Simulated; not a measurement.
# PbPd3, r2SCAN: a self-consistent calculation at fixed positions

Program: an electronic-structure code (development build), plane waves with its own PAW datasets. The cell is a known structure type with other elements put in, at an estimated volume. It was generated, and needn't be a real material.

## Input

Lengths are in Å, energies in eV and positions fractional. Keys for the starting density, mixing and convergence are left out.

```yaml
crystal:
  lattice:
    - [4.01993431, 0.0, 0.0]
    - [0.0, 4.01993431, 0.0]
    - [0.0, 0.0, 4.01993431]
  atoms:
    - { symbol: Pb, position: [0.0, 0.0, 0.0] }
    - { symbol: Pd, position: [0.0, 0.5, 0.5] }
    - { symbol: Pd, position: [0.5, 0.0, 0.5] }
    - { symbol: Pd, position: [0.5, 0.5, 0.0] }
kpoints:
  mp_grid: { grid: [5, 5, 5], shift: [0.5, 0.5, 0.5] }
magnetization:
  spin_polarized: false
scf:
  occupations: { method: fermi_dirac }
  lower_state_search: "off"
hamiltonian:
  pseudopotentials: { kind: paw }
  xc: r2scan
basis:
  ecutwfc: 500
```

## Result

- Free energy: -32879.3169 eV per cell, -8219.8292 eV per atom (its zero depends on the PAW datasets)
- Energy extrapolated to zero smearing: -32879.2999 eV per cell
- Valence electrons: 68
- k-points at the start of the run: 10
- Spin: not polarised

Electrons near each atom are the smooth valence density's integral over a sphere (radii in Å: Pb 1.40, Pd 1.40). The spheres may overlap, only waves up to 11 Å⁻¹ are summed, and the values aren't ionic charges.

| Atom | Electrons |
|---|---|
| Pb 1 | 12.21 |
| Pd 2 | 17.42 |
| Pd 3 | 17.42 |
| Pd 4 | 17.42 |

Long-wave Fourier components of the smooth valence density, as its integral over the cell times exp(-iG·r), in electrons:

| h k l | d, Å | Re | Im |
|---|---|---|---|
| 0 0 1 | 4.020 | -4.49 | 0.00 |
| 0 1 0 | 4.020 | -4.49 | 0.00 |
| 1 0 0 | 4.020 | -4.49 | 0.00 |
| 0 1 1 | 2.842 | -4.11 | 0.00 |
| 0 1 -1 | 2.842 | -4.11 | 0.00 |
| 1 0 1 | 2.842 | -4.11 | 0.00 |
| 1 0 -1 | 2.842 | -4.11 | 0.00 |
| 1 1 0 | 2.842 | -4.11 | 0.00 |
| 1 -1 0 | 2.842 | -4.11 | 0.00 |
| 1 1 1 | 2.321 | 32.7 | 0.00 |
| 1 1 -1 | 2.321 | 32.7 | 0.00 |
| 1 -1 1 | 2.321 | 32.7 | 0.00 |
| 1 -1 -1 | 2.321 | 32.7 | 0.00 |
| 0 0 2 | 2.010 | 26.7 | 0.00 |

This state isn't known to be the ground state.
